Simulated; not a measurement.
# SmH2, r2SCAN: a self-consistent calculation at fixed positions

Program: an electronic-structure code (development build), plane waves with its own PAW datasets. The cell is disordered. It was generated, and needn't be a real material.

## Input

Lengths are in Å, energies in eV and positions fractional. Keys for the starting density, mixing and convergence are left out.

```yaml
crystal:
  lattice:
    - [3.122011, 0.237737, -0.690153]
    - [-0.238101, 3.25709, 0.843412]
    - [0.716705, 0.063779, 3.726282]
  atoms:
    - { symbol: Sm, position: [0.457606, 0.599356, 0.586126] }
    - { symbol: H, position: [0.177988, 0.142267, 0.107938] }
    - { symbol: H, position: [0.978815, 0.062789, 0.652439] }
kpoints:
  mp_grid: { grid: [6, 6, 5], shift: [0.0, 0.0, 0.5] }
magnetization:
  spin_polarized: false
scf:
  occupations: { method: fermi_dirac }
  lower_state_search: standard
hamiltonian:
  pseudopotentials: { kind: paw }
  xc: r2scan
basis:
  ecutwfc: 500
```

## Result

- Free energy: -8285.5686 eV per cell, -2761.8562 eV per atom (its zero depends on the PAW datasets)
- Energy extrapolated to zero smearing: -8285.5101 eV per cell
- Valence electrons: 18
- k-points at the start of the run: 92
- Spin: not polarised

Electrons near each atom are the smooth valence density's integral over a sphere (radii in Å: Sm 1.40, H 0.66). The spheres may overlap, only waves up to 11 Å⁻¹ are summed, and the values aren't ionic charges.

| Atom | Electrons |
|---|---|
| Sm 1 | 13.79 |
| H 2 | 0.61 |
| H 3 | 0.69 |

Long-wave Fourier components of the smooth valence density, as the integral over the cell of the density times exp(-iG·r), in electrons:

| h k l | d, Å | Re | Im |
|---|---|---|---|
| 0 0 1 | 3.676 | -8.70 | 5.48 |
| 0 1 0 | 3.264 | -6.35 | 4.50 |
| 1 0 0 | 3.202 | -7.77 | -3.09 |
| 0 1 1 | 2.810 | 3.00 | -7.54 |
| 1 0 -1 | 2.431 | 5.05 | 4.10 |
| 1 0 1 | 2.398 | 5.91 | -1.97 |
| 1 -1 0 | 2.340 | 5.24 | 5.30 |
| 1 1 0 | 2.235 | 6.12 | -2.75 |
| 0 1 -1 | 2.187 | 6.03 | -0.92 |
| 1 -1 -1 | 2.167 | -0.42 | -6.23 |
| 1 1 1 | 2.061 | -4.03 | 4.62 |
| 0 0 2 | 1.838 | 2.03 | -4.70 |
| 1 -1 1 | 1.825 | -4.19 | -1.61 |
| 0 1 2 | 1.804 | 0.05 | 3.61 |

This state isn't known to be the ground state. Spin polarisation was switched off, and a magnetic state may lie much lower.
